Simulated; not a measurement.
# NaCoZr2F11, a composed functional: a self-consistent calculation at fixed positions

Program: an electronic-structure code (development build), plane waves with its own PAW datasets. The cell is strained, with displaced atoms. It was generated, and needn't be a real material.

## Input

Lengths are in Å, energies in eV and positions fractional. Keys for the starting density, mixing and convergence are left out.

```yaml
crystal:
  lattice:
    - [4.599243, 3.480832, -0.028301]
    - [4.579091, -3.453652, -0.110916]
    - [3.578068, -0.075144, -7.182762]
  atoms:
    - { symbol: Na, position: [0.003886, 0.006824, 0.993563] }
    - { symbol: Co, position: [0.997303, 0.997013, 0.504152] }
    - { symbol: Zr, position: [0.502019, 0.499213, 0.771897] }
    - { symbol: Zr, position: [0.4942, 0.494314, 0.234711] }
    - { symbol: F, position: [0.496271, 0.494029, 0.501305] }
    - { symbol: F, position: [0.328534, 0.675055, 0.000362] }
    - { symbol: F, position: [0.663599, 0.334267, 0.997854] }
    - { symbol: F, position: [0.248977, 0.249264, 0.351205] }
    - { symbol: F, position: [0.750749, 0.751821, 0.650792] }
    - { symbol: F, position: [0.267226, 0.269725, 0.886755] }
    - { symbol: F, position: [0.726813, 0.738332, 0.109257] }
    - { symbol: F, position: [0.221831, 0.808483, 0.689294] }
    - { symbol: F, position: [0.194683, 0.781335, 0.315098] }
    - { symbol: F, position: [0.775321, 0.192937, 0.311663] }
    - { symbol: F, position: [0.803972, 0.220098, 0.686423] }
kpoints:
  mp_grid: { grid: [4, 4, 3], shift: [0.5, 0.5, 0.5] }
magnetization:
  spin_polarized: false
scf:
  occupations: { method: fermi_dirac }
  lower_state_search: "off"
hamiltonian:
  pseudopotentials: { kind: paw }
  xc:
    exchange: { pbe: { weight: 1.0, kappa: 1.097, mu: 0.2269 } }
    correlation: pbe
basis:
  ecutwfc: 420
```

## Result

- Free energy: -23933.9052 eV per cell, -1595.5937 eV per atom (its zero depends on the PAW datasets)
- Energy extrapolated to zero smearing: -23933.7951 eV per cell
- Valence electrons: 127
- k-points at the start of the run: 24
- Spin: not polarised

Electrons near each atom are the smooth valence density's integral over a sphere (radii in Å: Na 1.40, Co 1.39, Zr 1.40, F 0.96). The spheres may overlap, only waves up to 11 Å⁻¹ are summed, and the values aren't ionic charges.

| Atom | Electrons |
|---|---|
| Na 1 | 8.34 |
| Co 2 | 16.18 |
| Zr 3 | 10.27 |
| Zr 4 | 10.24 |
| F 5 | 6.74 |
| F 6 | 6.75 |
| F 7 | 6.76 |
| F 8 | 6.74 |
| F 9 | 6.73 |
| F 10 | 6.77 |
| F 11 | 6.75 |
| F 12 | 6.71 |
| F 13 | 6.70 |
| F 14 | 6.71 |
| F 15 | 6.71 |

Long-wave Fourier components of the smooth valence density, as its integral over the cell times exp(-iG·r), in electrons:

| h k l | d, Å | Re | Im |
|---|---|---|---|
| 0 0 1 | 7.126 | -6.45 | 1.03 |
| 1 0 0 | 5.324 | -2.90 | -0.45 |
| 0 1 0 | 5.240 | -1.66 | -0.42 |
| 0 1 1 | 5.043 | -14.3 | 0.46 |
| 1 0 1 | 4.992 | -14.8 | 0.54 |
| 1 1 1 | 4.553 | -7.58 | -0.76 |
| 1 1 0 | 4.076 | 54.8 | 0.98 |
| 1 0 -1 | 3.784 | -9.71 | -1.06 |
| 0 1 -1 | 3.704 | -9.54 | -0.42 |
| 1 1 2 | 3.635 | 4.81 | 0.33 |
| 0 0 2 | 3.563 | 6.63 | 0.68 |
| 0 1 2 | 3.501 | 39.1 | -0.56 |
| 1 -1 0 | 3.466 | 36.4 | -0.08 |
| 1 0 2 | 3.443 | 39.2 | -0.41 |

This state isn't known to be the ground state.
